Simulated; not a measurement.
# Au2Na2C2, a composed functional: a self-consistent calculation at fixed positions

Program: an electronic-structure code (development build), plane waves with its own PAW datasets. The cell is a known structure type with other elements put in, at an estimated volume. It was generated, and needn't be a real material.

## Input

Lengths are in Å, energies in eV and positions fractional. Keys for the starting density, mixing and convergence are left out.

```yaml
crystal:
  lattice:
    - [3.869904, 0.0, 0.0]
    - [0.0, 3.869904, 0.0]
    - [0.0, 0.0, 6.281967]
  atoms:
    - { symbol: Au, position: [0.75, 0.25, 0.5] }
    - { symbol: Au, position: [0.25, 0.75, 0.5] }
    - { symbol: Na, position: [0.25, 0.25, 0.166] }
    - { symbol: Na, position: [0.75, 0.75, 0.834] }
    - { symbol: C, position: [0.25, 0.25, 0.723] }
    - { symbol: C, position: [0.75, 0.75, 0.277] }
kpoints:
  mp_grid: { grid: [5, 5, 3], shift: [0.5, 0.5, 0.5] }
magnetization:
  spin_polarized: false
scf:
  occupations: { method: methfessel_paxton, width: 0.0396 }
  lower_state_search: "off"
hamiltonian:
  pseudopotentials: { kind: paw }
  xc: { exchange: { b88: 0.49, pbe: 0.51 }, correlation: pbe }
basis:
  ecutwfc: 420
```

## Result

- Free energy: -29808.6529 eV per cell, -4968.1088 eV per atom (its zero depends on the PAW datasets)
- Energy extrapolated to zero smearing: -29808.6519 eV per cell
- Valence electrons: 64
- k-points at the start of the run: 12
- Spin: not polarised

Electrons near each atom are the smooth valence density's integral over a sphere (radii in Å: Au 1.40, Na 1.40, C 1.06). The spheres may overlap, only waves up to 11 Å⁻¹ are summed, and the values aren't ionic charges.

| Atom | Electrons |
|---|---|
| Au 1 | 18.04 |
| Au 2 | 18.04 |
| Na 3 | 8.40 |
| Na 4 | 8.40 |
| C 5 | 3.34 |
| C 6 | 3.34 |

Long-wave Fourier components of the smooth valence density, as its integral over the cell times exp(-iG·r), in electrons:

| h k l | d, Å | Re | Im |
|---|---|---|---|
| 0 0 1 | 6.282 | -26.6 | 0.00 |
| 0 1 1 | 3.295 | -6.94 | 0.00 |
| 0 1 -1 | 3.295 | 6.94 | 0.00 |
| 1 0 1 | 3.295 | -6.94 | 0.00 |
| 1 0 -1 | 3.295 | 6.94 | 0.00 |
| 0 0 2 | 3.141 | 12.8 | 0.00 |
| 1 1 0 | 2.736 | 4.55 | 0.00 |
| 1 -1 0 | 2.736 | -4.55 | 0.00 |
| 1 1 1 | 2.509 | -25.1 | 0.00 |
| 1 1 -1 | 2.509 | -25.1 | 0.00 |
| 1 -1 1 | 2.509 | 25.1 | 0.00 |
| 1 -1 -1 | 2.509 | 25.1 | 0.00 |
| 0 1 2 | 2.439 | -11.4 | 0.00 |
| 0 1 -2 | 2.439 | 11.4 | 0.00 |

This state isn't known to be the ground state.
